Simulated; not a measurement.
# LuH2, r2SCAN: a self-consistent calculation at fixed positions

Program: an electronic-structure code (development build), plane waves with its own PAW datasets. The cell is a known structure type with other elements put in, at an estimated volume. It was generated, and needn't be a real material.

## Input

Lengths are in Å, energies in eV and positions fractional. Keys for the starting density, mixing and convergence are left out.

```yaml
crystal:
  lattice:
    - [-1.936319, 1.936319, 2.375533]
    - [1.936319, -1.936319, 2.375533]
    - [1.936319, 1.936319, -2.375533]
  atoms:
    - { symbol: Lu, position: [0.0, 0.0, 0.0] }
    - { symbol: H, position: [0.75, 0.25, 0.5] }
    - { symbol: H, position: [0.25, 0.75, 0.5] }
kpoints:
  mp_grid: { grid: [6, 6, 7], shift: [0.0, 0.0, 0.0] }
magnetization:
  spin_polarized: false
scf:
  occupations: { method: fermi_dirac, width: 0.0271 }
  lower_state_search: "off"
hamiltonian:
  pseudopotentials: { kind: paw }
  xc: r2scan
basis:
  ecutwfc: 500
```

## Result

- Free energy: -14777.6166 eV per cell, -4925.8722 eV per atom (its zero depends on the PAW datasets)
- Energy extrapolated to zero smearing: -14777.6158 eV per cell
- Valence electrons: 27
- k-points at the start of the run: 76
- Spin: not polarised

Electrons near each atom are the smooth valence density's integral over a sphere (radii in Å: Lu 1.40, H 0.66). The spheres may overlap, only waves up to 11 Å⁻¹ are summed, and the values aren't ionic charges.

| Atom | Electrons |
|---|---|
| Lu 1 | 22.81 |
| H 2 | 0.68 |
| H 3 | 0.68 |

Long-wave Fourier components of the smooth valence density, as the integral over the cell of the density times exp(-iG·r), in electrons:

| h k l | d, Å | Re | Im |
|---|---|---|---|
| 0 1 0 | 3.002 | 17.1 | 0.00 |
| 0 1 -1 | 3.002 | 17.1 | 0.00 |
| 1 0 0 | 3.002 | 17.1 | 0.00 |
| 1 0 -1 | 3.002 | 17.1 | 0.00 |
| 0 0 1 | 2.738 | 14.9 | 0.00 |
| 1 -1 0 | 2.738 | 14.9 | 0.00 |
| 1 1 -1 | 2.376 | 13.5 | 0.00 |
| 1 -1 -1 | 1.936 | 13.1 | 0.00 |
| 1 -1 1 | 1.936 | 13.1 | 0.00 |
| 0 2 -1 | 1.794 | 12.0 | 0.00 |
| 1 1 0 | 1.794 | 12.0 | 0.00 |
| 1 1 -2 | 1.794 | 12.0 | 0.00 |
| 2 0 -1 | 1.794 | 12.0 | 0.00 |
| 2 -1 -1 | 1.627 | 9.78 | 0.00 |

This state isn't known to be the ground state.
